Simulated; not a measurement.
# Tl2ClSnPt4, a composed functional: a self-consistent calculation at fixed positions

Program: an electronic-structure code (development build), plane waves with its own PAW datasets. The cell is a known structure type with other elements put in, at an estimated volume. It was generated, and needn't be a real material.

## Input

Lengths are in Å, energies in eV and positions fractional. Keys for the starting density, mixing and convergence are left out.

```yaml
crystal:
  lattice:
    - [-3.741006, 3.741006, 3.204655]
    - [3.741006, -3.741006, 3.204655]
    - [3.741006, 3.741006, -3.204655]
  atoms:
    - { symbol: Tl, position: [0.5, 0.0, 0.5] }
    - { symbol: Tl, position: [0.0, 0.5, 0.5] }
    - { symbol: Cl, position: [0.5, 0.5, 0.0] }
    - { symbol: Sn, position: [0.0, 0.0, 0.0] }
    - { symbol: Pt, position: [0.42166, 0.42166, 0.36418] }
    - { symbol: Pt, position: [0.57834, 0.94252, 0.0] }
    - { symbol: Pt, position: [0.05748, 0.05748, 0.63582] }
    - { symbol: Pt, position: [0.94252, 0.57834, 0.0] }
kpoints:
  mp_grid: { grid: [2, 2, 2], shift: [0, 0, 0] }
magnetization:
  spin_polarized: false
scf:
  occupations: { method: fermi_dirac }
hamiltonian:
  pseudopotentials: { kind: paw }
  xc:
    exchange: pbe
    correlation: pbe
    exx: { coeff: 0.337, omega: 0.215 }
total_charge: -1
basis:
  ecutwfc: 420
```

## Result

The hybrid ran on the mesh above. Its free energy and density were then corrected to a 4×4×4 mesh, by adding the change that a PBE run showed between the two meshes.

- Free energy: -80096.3284 eV per cell, -10012.0411 eV per atom (its zero depends on the PAW datasets)
- Valence electrons: 120
- k-points at the start of the run: 4
- Spin: not polarised

Electrons near each atom are the smooth valence density's integral over a sphere (radii in Å: Tl 1.40, Cl 1.28, Sn 1.40, Pt 1.40). The spheres may overlap, only waves up to 11 Å⁻¹ are summed, and the values aren't ionic charges.

| Atom | Electrons |
|---|---|
| Tl 1 | 11.24 |
| Tl 2 | 11.24 |
| Cl 3 | 6.29 |
| Sn 4 | 12.68 |
| Pt 5 | 16.99 |
| Pt 6 | 16.99 |
| Pt 7 | 16.99 |
| Pt 8 | 16.99 |

Long-wave Fourier components of the smooth valence density, as its integral over the cell times exp(-iG·r), in electrons:

| h k l | d, Å | Re | Im |
|---|---|---|---|
| 0 0 1 | 5.291 | 6.72 | 0.00 |
| 1 -1 0 | 5.291 | 6.72 | 0.00 |
| 0 1 0 | 4.867 | 7.34 | 0.00 |
| 0 1 -1 | 4.867 | 7.34 | 0.00 |
| 1 0 0 | 4.867 | 7.34 | 0.00 |
| 1 0 -1 | 4.867 | 7.34 | 0.00 |
| 1 -1 1 | 3.741 | -3.14 | 0.00 |
| 1 -1 -1 | 3.741 | -3.14 | 0.00 |
| 1 1 -1 | 3.205 | -18.8 | 0.00 |
| 0 1 1 | 2.966 | 3.84 | 29.7 |
| 0 1 -2 | 2.966 | 3.84 | 29.7 |
| 1 0 1 | 2.966 | 3.84 | 29.7 |
| 1 0 -2 | 2.966 | 3.84 | 29.7 |
| 1 -2 0 | 2.966 | 3.84 | 29.7 |

This state isn't known to be the ground state.
